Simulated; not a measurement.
# Nd2H2Br2, r2SCAN: a self-consistent calculation at fixed positions

Program: an electronic-structure code (development build), plane waves with its own PAW datasets. The cell is a known structure type with other elements put in, at an estimated volume. It was generated, and needn't be a real material.

## Input

Lengths are in Å, energies in eV and positions fractional. Keys for the starting density, mixing and convergence are left out.

```yaml
crystal:
  lattice:
    - [3.953821, 0.0, 0.0]
    - [0.0, 3.953821, 0.0]
    - [0.0, 0.0, 8.107486]
  atoms:
    - { symbol: Nd, position: [0.0, 0.5, 0.14] }
    - { symbol: Nd, position: [0.5, 0.0, 0.86] }
    - { symbol: H, position: [0.0, 0.0, 0.0] }
    - { symbol: H, position: [0.5, 0.5, 0.0] }
    - { symbol: Br, position: [0.0, 0.5, 0.67] }
    - { symbol: Br, position: [0.5, 0.0, 0.33] }
kpoints:
  mp_grid: { grid: [5, 5, 3], shift: [0.5, 0.5, 0.5] }
magnetization:
  spin_polarized: false
scf:
  occupations: { method: fermi_dirac }
  lower_state_search: standard
hamiltonian:
  pseudopotentials: { kind: paw }
  xc: r2scan
basis:
  ecutwfc: 500
```

## Result

- Free energy: -20310.2565 eV per cell, -3385.0427 eV per atom (its zero depends on the PAW datasets)
- Energy extrapolated to zero smearing: -20309.9087 eV per cell
- Valence electrons: 44
- k-points at the start of the run: 38 (the crystal's symmetry wasn't imposed)
- Spin: not polarised

Electrons near each atom are the smooth valence density's integral over a sphere (radii in Å: Nd 1.40, H 0.66, Br 1.40). The spheres may overlap, only waves up to 11 Å⁻¹ are summed, and the values aren't ionic charges.

| Atom | Electrons |
|---|---|
| Nd 1 | 11.59 |
| Nd 2 | 11.59 |
| H 3 | 0.72 |
| H 4 | 0.72 |
| Br 5 | 6.12 |
| Br 6 | 6.12 |

Long-wave Fourier components of the smooth valence density, as the integral over the cell of the density times exp(-iG·r), in electrons:

| h k l | d, Å | Re | Im |
|---|---|---|---|
| 0 0 1 | 8.107 | 11.7 | 0.00 |
| 0 0 2 | 4.054 | -5.93 | 0.00 |
| 0 1 1 | 3.554 | 0.00 | 5.56 |
| 0 1 -1 | 3.554 | 0.00 | -5.56 |
| 1 0 1 | 3.554 | 0.00 | -5.56 |
| 1 0 -1 | 3.554 | 0.00 | 5.56 |
| 0 1 2 | 2.830 | 0.00 | 16.5 |
| 0 1 -2 | 2.830 | 0.00 | -16.5 |
| 1 0 2 | 2.830 | 0.00 | -16.5 |
| 1 0 -2 | 2.830 | 0.00 | 16.5 |
| 1 1 0 | 2.796 | -15.5 | 0.00 |
| 1 -1 0 | 2.796 | -15.5 | 0.00 |
| 0 0 3 | 2.703 | -4.09 | 0.00 |
| 1 1 1 | 2.643 | -3.62 | 0.01 |

This state isn't known to be the ground state. Spin polarisation was switched off, and a magnetic state may lie much lower.
